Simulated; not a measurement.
# BTiO3, HSE06: a self-consistent calculation at fixed positions

Program: an electronic-structure code (development build), plane waves with its own PAW datasets. The cell is a known structure type with other elements put in, at an estimated volume. It was generated, and needn't be a real material.

## Input

Lengths are in Å, energies in eV and positions fractional. Keys for the starting density, mixing and convergence are left out.

```yaml
crystal:
  lattice:
    - [3.444554, 0.0, 0.0]
    - [0.0, 3.444554, 0.0]
    - [0.0, 0.0, 3.444554]
  atoms:
    - { symbol: B, position: [0.0, 0.0, 0.0] }
    - { symbol: Ti, position: [0.5, 0.5, 0.5], spin: 1.0 }
    - { symbol: O, position: [0.0, 0.5, 0.5] }
    - { symbol: O, position: [0.5, 0.0, 0.5] }
    - { symbol: O, position: [0.5, 0.5, 0.0] }
kpoints:
  mp_grid: { grid: [5, 5, 5], shift: [0, 0, 0] }
magnetization:
  spin_polarized: true
scf:
  occupations: { method: fermi_dirac, width: 0.0569 }
hamiltonian:
  pseudopotentials: { kind: paw }
  xc: hse06
basis:
  ecutwfc: 420
```

## Result

- Free energy: -4348.7845 eV per cell, -869.7569 eV per atom (its zero depends on the PAW datasets)
- Energy extrapolated to zero smearing: -4348.7793 eV per cell
- Valence electrons: 33
- k-points at the start of the run: 10
- Spin: collinear
- Total spin moment of the cell: about -0.5 μB

Electrons near each atom are the smooth valence density's integral over a sphere (radii in Å: B 1.15, Ti 1.40, O 0.95). The spheres may overlap, only waves up to 11 Å⁻¹ are summed, and the values aren't ionic charges. The spin moments are the program's own, from other spheres that don't overlap.

| Atom | Electrons | Spin moment, μB |
|---|---|---|
| B 1 | 1.84 | 0.02 |
| Ti 2 | 15.42 | 0.03 |
| O 3 | 5.94 | -0.18 |
| O 4 | 5.94 | -0.18 |
| O 5 | 5.94 | -0.18 |

Long-wave Fourier components of the smooth valence density, as its integral over the cell times exp(-iG·r), in electrons:

| h k l | d, Å | Re | Im |
|---|---|---|---|
| 0 0 1 | 3.445 | -11.5 | 0.00 |
| 0 1 0 | 3.445 | -11.5 | 0.00 |
| 1 0 0 | 3.445 | -11.5 | 0.00 |
| 0 1 1 | 2.436 | 2.83 | 0.00 |
| 0 1 -1 | 2.436 | 2.83 | 0.00 |
| 1 0 1 | 2.436 | 2.83 | 0.00 |
| 1 0 -1 | 2.436 | 2.83 | 0.00 |
| 1 1 0 | 2.436 | 2.83 | 0.00 |
| 1 -1 0 | 2.436 | 2.83 | 0.00 |
| 1 1 1 | 1.989 | 4.70 | 0.00 |
| 1 1 -1 | 1.989 | 4.70 | 0.00 |
| 1 -1 1 | 1.989 | 4.70 | 0.00 |
| 1 -1 -1 | 1.989 | 4.70 | 0.00 |
| 0 0 2 | 1.722 | 11.4 | 0.00 |

This state isn't known to be the ground state. A hybrid can settle in a wrong state on a partly filled d or f shell, so these values are doubtful.
